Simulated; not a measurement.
# Ga2IrLi, a composed functional: a self-consistent calculation at fixed positions

Program: an electronic-structure code (development build), plane waves with its own PAW datasets. The cell is a known structure type with other elements put in, at an estimated volume. It was generated, and needn't be a real material.

## Input

Lengths are in Å, energies in eV and positions fractional. Keys for the starting density, mixing and convergence are left out.

```yaml
crystal:
  lattice:
    - [0.0, 3.102276, 3.102276]
    - [3.102276, 0.0, 3.102276]
    - [3.102276, 3.102276, 0.0]
  atoms:
    - { symbol: Ga, position: [0.25, 0.25, 0.25] }
    - { symbol: Ga, position: [0.75, 0.75, 0.75] }
    - { symbol: Ir, position: [0.0, 0.0, 0.0] }
    - { symbol: Li, position: [0.5, 0.5, 0.5] }
kpoints:
  mp_grid: { grid: [3, 3, 3], shift: [0, 0, 0] }
magnetization:
  spin_polarized: false
scf:
  occupations: { method: fermi_dirac, width: 0.0922 }
hamiltonian:
  pseudopotentials: { kind: paw }
  xc:
    exchange: pbe
    correlation: pbe
    exx: { coeff: 0.433, omega: 0.276 }
basis:
  ecutwfc: 420
```

## Result

The hybrid ran on the mesh above. Its free energy and density were then corrected to a 5×5×5 mesh, by adding the change that a PBE run showed between the two meshes.

- Free energy: -19712.9741 eV per cell, -4928.2435 eV per atom (its zero depends on the PAW datasets)
- Valence electrons: 46
- k-points at the start of the run: 4
- Spin: not polarised

Electrons near each atom are the smooth valence density's integral over a sphere (radii in Å: Ga 1.40, Ir 1.40, Li 1.40). The spheres may overlap, only waves up to 11 Å⁻¹ are summed, and the values aren't ionic charges.

| Atom | Electrons |
|---|---|
| Ga 1 | 12.07 |
| Ga 2 | 12.07 |
| Ir 3 | 15.99 |
| Li 4 | 2.83 |

Long-wave Fourier components of the smooth valence density, as the integral over the cell of the density times exp(-iG·r), in electrons:

| h k l | d, Å | Re | Im |
|---|---|---|---|
| 0 0 1 | 3.582 | 9.64 | 0.00 |
| 0 1 0 | 3.582 | 9.64 | 0.00 |
| 1 0 0 | 3.582 | 9.64 | 0.00 |
| 1 1 1 | 3.582 | 9.64 | 0.00 |
| 0 1 1 | 3.102 | -6.19 | 0.00 |
| 1 0 1 | 3.102 | -6.19 | 0.00 |
| 1 1 0 | 3.102 | -6.19 | 0.00 |
| 0 1 -1 | 2.194 | 23.0 | 0.00 |
| 1 0 -1 | 2.194 | 23.0 | 0.00 |
| 1 1 2 | 2.194 | 23.0 | 0.00 |
| 1 2 1 | 2.194 | 23.0 | 0.00 |
| 1 -1 0 | 2.194 | 23.0 | 0.00 |
| 2 1 1 | 2.194 | 23.0 | 0.00 |
| 0 1 2 | 1.871 | 3.48 | 0.00 |

This state isn't known to be the ground state.
